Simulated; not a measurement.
# Li3Au, HSE06 with spin-orbit coupling: a self-consistent calculation at fixed positions

Program: an electronic-structure code (development build), plane waves with its own PAW datasets. The cell is strained, with displaced atoms. It was generated, and needn't be a real material.

## Input

Lengths are in Å, energies in eV and positions fractional. Keys for the starting density, mixing and convergence are left out.

```yaml
crystal:
  lattice:
    - [0.011479, 3.163791, 3.202332]
    - [3.168376, 0.036355, 3.177456]
    - [3.171747, 3.142286, 0.032984]
  atoms:
    - { symbol: Li, position: [0.24532, 0.301385, 0.240153] }
    - { symbol: Li, position: [0.758169, 0.708763, 0.861637] }
    - { symbol: Li, position: [0.547386, 0.434773, 0.503265] }
    - { symbol: Au, position: [0.927272, 0.019376, 0.030732] }
kpoints:
  mp_grid: { grid: [3, 3, 3], shift: [0, 0, 0] }
magnetization:
  noncollinear: true
  spin_orbit: true
scf:
  occupations: { method: gaussian, width: 0.1098 }
hamiltonian:
  pseudopotentials: { kind: paw_fr }
  xc: hse06
basis:
  ecutwfc: 420
```

## Result

The hybrid ran on the mesh above. Its free energy and density were then corrected to a 5×5×5 mesh, by adding the change that a PBE run showed between the two meshes.

- Free energy: -13780.9303 eV per cell, -3445.2326 eV per atom (its zero depends on the PAW datasets)
- Valence electrons: 28
- k-points at the start of the run: 14
- Spin: spinor wavefunctions, with every site's spin moment under 0.01 μB

Electrons near each atom are the smooth valence density's integral over a sphere (radii in Å: Li 1.40, Au 1.40). The spheres may overlap, only waves up to 11 Å⁻¹ are summed, and the values aren't ionic charges.

| Atom | Electrons |
|---|---|
| Li 1 | 2.87 |
| Li 2 | 2.94 |
| Li 3 | 2.65 |
| Au 4 | 17.87 |

Long-wave Fourier components of the smooth valence density, as its integral over the cell times exp(-iG·r), in electrons:

| h k l | d, Å | Re | Im |
|---|---|---|---|
| 1 1 1 | 3.677 | 11.0 | 2.00 |
| 1 0 0 | 3.659 | 10.4 | 6.66 |
| 0 0 1 | 3.626 | 12.8 | -3.05 |
| 0 1 0 | 3.621 | 10.4 | -2.43 |
| 1 1 0 | 3.173 | 9.77 | 4.42 |
| 0 1 1 | 3.164 | 9.82 | -1.82 |
| 1 0 1 | 3.134 | 10.2 | 3.75 |
| 2 1 1 | 2.251 | 11.3 | 3.29 |
| 1 2 1 | 2.243 | 12.6 | -0.27 |
| 1 0 -1 | 2.238 | 11.0 | 5.54 |
| 1 1 2 | 2.232 | 12.0 | -2.03 |
| 1 -1 0 | 2.222 | 11.0 | 3.56 |
| 0 1 -1 | 2.210 | 11.9 | 1.92 |
| 2 2 1 | 1.923 | 4.04 | 2.83 |

This state isn't known to be the ground state.
